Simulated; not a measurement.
# I3CsGe, r2SCAN: a self-consistent calculation at fixed positions

Program: an electronic-structure code (development build), plane waves with its own PAW datasets. The cell is strained, with displaced atoms. It was generated, and needn't be a real material.

## Input

Lengths are in Å, energies in eV and positions fractional. Keys for the starting density, mixing and convergence are left out.

```yaml
crystal:
  lattice:
    - [4.147703, 2.286464, 3.466688]
    - [-4.177649, 2.304483, 3.489781]
    - [0.000632, -4.835804, 3.645278]
  atoms:
    - { symbol: I, position: [0.513205, 0.982693, 0.504583] }
    - { symbol: I, position: [0.484468, 0.528491, 0.998677] }
    - { symbol: I, position: [0.000742, 0.502389, 0.49956] }
    - { symbol: Cs, position: [0.009388, 0.014685, 0.004047] }
    - { symbol: Ge, position: [0.532208, 0.544708, 0.56734] }
kpoints:
  mp_grid: { grid: [3, 3, 3], shift: [0.0, 0.0, 0.0] }
magnetization:
  spin_polarized: false
scf:
  occupations: { method: fermi_dirac }
  lower_state_search: "off"
hamiltonian:
  pseudopotentials: { kind: paw }
  xc: r2scan
basis:
  ecutwfc: 500
```

## Result

- Free energy: -32577.5396 eV per cell, -6515.5079 eV per atom (its zero depends on the PAW datasets)
- Energy extrapolated to zero smearing: -32577.5396 eV per cell
- Valence electrons: 74
- k-points at the start of the run: 14
- Spin: not polarised

Electrons near each atom are the smooth valence density's integral over a sphere (radii in Å: I 1.40, Cs 1.40, Ge 1.40). The spheres may overlap, only waves up to 11 Å⁻¹ are summed, and the values aren't ionic charges.

| Atom | Electrons |
|---|---|
| I 1 | 15.14 |
| I 2 | 15.14 |
| I 3 | 15.10 |
| Cs 4 | 6.67 |
| Ge 5 | 12.71 |

Long-wave Fourier components of the smooth valence density, as its integral over the cell times exp(-iG·r), in electrons:

| h k l | d, Å | Re | Im |
|---|---|---|---|
| 0 0 1 | 6.044 | -19.6 | 5.42 |
| 0 1 0 | 5.905 | -19.9 | 7.22 |
| 1 0 0 | 5.864 | -20.1 | 1.81 |
| 0 1 1 | 4.320 | 0.87 | -6.87 |
| 1 0 1 | 4.305 | 1.18 | -9.80 |
| 1 -1 0 | 4.163 | 2.92 | 6.78 |
| 1 1 0 | 4.159 | 1.87 | -6.99 |
| 0 1 -1 | 4.134 | 3.42 | 1.67 |
| 1 0 -1 | 4.118 | 2.93 | 0.55 |
| 1 1 1 | 3.531 | 31.8 | 6.41 |
| 1 -1 1 | 3.429 | 27.1 | 4.34 |
| 1 -1 -1 | 3.427 | 27.9 | -3.47 |
| 1 1 -1 | 3.330 | 26.4 | -0.48 |
| 0 0 2 | 3.022 | 40.0 | -7.69 |

This state isn't known to be the ground state.
